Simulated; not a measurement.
# Co2O5Cl2Sr3, r2SCAN: a self-consistent calculation at fixed positions

Program: an electronic-structure code (development build), plane waves with its own PAW datasets. The cell is a known structure type with other elements put in, at an estimated volume. It was generated, and needn't be a real material.

## Input

Lengths are in Å, energies in eV and positions fractional. Keys for the starting density, mixing and convergence are left out.

```yaml
crystal:
  lattice:
    - [0.0, 3.880784, 0.0]
    - [3.880784, 0.0, 0.0]
    - [1.940392, 1.940392, -12.276128]
  atoms:
    - { symbol: Co, position: [0.92295, 0.92295, 0.1541] }
    - { symbol: Co, position: [0.07705, 0.07705, 0.8459] }
    - { symbol: O, position: [0.0, 0.0, 0.0] }
    - { symbol: O, position: [0.41182, 0.91182, 0.17636] }
    - { symbol: O, position: [0.91182, 0.41182, 0.17636] }
    - { symbol: O, position: [0.58818, 0.08818, 0.82364] }
    - { symbol: O, position: [0.08818, 0.58818, 0.82364] }
    - { symbol: Cl, position: [0.79525, 0.79525, 0.4095] }
    - { symbol: Cl, position: [0.20475, 0.20475, 0.5905] }
    - { symbol: Sr, position: [0.5, 0.5, 0.0] }
    - { symbol: Sr, position: [0.34453, 0.34453, 0.31094] }
    - { symbol: Sr, position: [0.65547, 0.65547, 0.68906] }
kpoints:
  mp_grid: { grid: [5, 5, 2], shift: [0.0, 0.0, 0.5] }
magnetization:
  spin_polarized: false
scf:
  occupations: { method: fermi_dirac, width: 0.1107 }
  lower_state_search: "off"
hamiltonian:
  pseudopotentials: { kind: paw }
  xc: r2scan
basis:
  ecutwfc: 500
```

## Result

- Free energy: -25951.4957 eV per cell, -2162.6246 eV per atom (its zero depends on the PAW datasets)
- Energy extrapolated to zero smearing: -25951.3374 eV per cell
- Valence electrons: 108
- k-points at the start of the run: 15
- Spin: not polarised

Electrons near each atom are the smooth valence density's integral over a sphere (radii in Å: Co 1.39, O 0.95, Cl 1.28, Sr 1.40). The spheres may overlap, only waves up to 11 Å⁻¹ are summed, and the values aren't ionic charges.

| Atom | Electrons |
|---|---|
| Co 1 | 17.20 |
| Co 2 | 17.20 |
| O 3 | 5.69 |
| O 4 | 5.68 |
| O 5 | 5.68 |
| O 6 | 5.68 |
| O 7 | 5.68 |
| Cl 8 | 6.28 |
| Cl 9 | 6.28 |
| Sr 10 | 7.97 |
| Sr 11 | 8.07 |
| Sr 12 | 8.07 |

Long-wave Fourier components of the smooth valence density, as its integral over the cell times exp(-iG·r), in electrons:

| h k l | d, Å | Re | Im |
|---|---|---|---|
| 0 0 1 | 12.276 | 26.4 | 0.00 |
| 0 0 2 | 6.138 | -17.6 | 0.00 |
| 0 0 3 | 4.092 | -23.8 | 0.00 |
| 0 1 0 | 3.833 | 19.4 | 0.00 |
| 0 1 1 | 3.833 | 19.4 | 0.00 |
| 1 0 0 | 3.833 | 19.4 | 0.00 |
| 1 0 1 | 3.833 | 19.4 | 0.00 |
| 0 1 2 | 3.506 | 6.91 | 0.00 |
| 0 1 -1 | 3.506 | 6.91 | 0.00 |
| 1 0 2 | 3.506 | 6.91 | 0.00 |
| 1 0 -1 | 3.506 | 6.91 | 0.00 |
| 0 0 4 | 3.069 | -18.8 | 0.00 |
| 0 1 3 | 3.045 | -13.2 | 0.00 |
| 0 1 -2 | 3.045 | -13.2 | 0.00 |

This state isn't known to be the ground state.
